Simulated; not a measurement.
# TiO, HSE06: a self-consistent calculation at fixed positions

Program: an electronic-structure code (development build), plane waves with its own PAW datasets. The cell is a known structure type with other elements put in, at an estimated volume. It was generated, and needn't be a real material.

## Input

Lengths are in Å, energies in eV and positions fractional. Keys for the starting density, mixing and convergence are left out.

```yaml
crystal:
  lattice:
    - [0.0, 2.077713, 2.077713]
    - [2.077713, 0.0, 2.077713]
    - [2.077713, 2.077713, 0.0]
  atoms:
    - { symbol: Ti, position: [0.0, 0.0, 0.0], spin: 1.0 }
    - { symbol: O, position: [0.5, 0.5, 0.5], spin: 0.0 }
kpoints:
  mp_grid: { grid: [5, 5, 5], shift: [0, 0, 0] }
magnetization:
  spin_polarized: true
scf:
  occupations: { method: fermi_dirac }
hamiltonian:
  pseudopotentials: { kind: paw }
  xc: hse06
basis:
  ecutwfc: 420
```

## Result

The hybrid ran on the mesh above. Its free energy and density were then corrected to a 7×7×7 mesh, by adding the change that a PBE run showed between the two meshes.

- Free energy: -3068.2427 eV per cell, -1534.1213 eV per atom (its zero depends on the PAW datasets)
- Valence electrons: 18
- k-points at the start of the run: 10
- Spin: collinear, with every site's spin moment under 0.01 μB

Electrons near each atom are the smooth valence density's integral over a sphere (radii in Å: Ti 1.40, O 0.95). The spheres may overlap, only waves up to 11 Å⁻¹ are summed, and the values aren't ionic charges.

| Atom | Electrons |
|---|---|
| Ti 1 | 11.74 |
| O 2 | 5.90 |

Long-wave Fourier components of the smooth valence density, as its integral over the cell times exp(-iG·r), in electrons:

| h k l | d, Å | Re | Im |
|---|---|---|---|
| 0 0 1 | 2.399 | 2.24 | 0.00 |
| 0 1 0 | 2.399 | 2.24 | 0.00 |
| 1 0 0 | 2.399 | 2.24 | 0.00 |
| 1 1 1 | 2.399 | 2.24 | 0.00 |
| 0 1 1 | 2.078 | 8.26 | 0.00 |
| 1 0 1 | 2.078 | 8.26 | 0.00 |
| 1 1 0 | 2.078 | 8.26 | 0.00 |
| 0 1 -1 | 1.469 | 4.59 | 0.00 |
| 1 0 -1 | 1.469 | 4.59 | 0.00 |
| 1 1 2 | 1.469 | 4.59 | 0.00 |
| 1 -1 0 | 1.469 | 4.59 | 0.00 |
| 1 2 1 | 1.469 | 4.59 | 0.00 |
| 2 1 1 | 1.469 | 4.59 | 0.00 |
| 0 1 2 | 1.253 | 0.74 | 0.00 |

This state isn't known to be the ground state. A hybrid can settle in a wrong state on a partly filled d or f shell, so these values are doubtful.
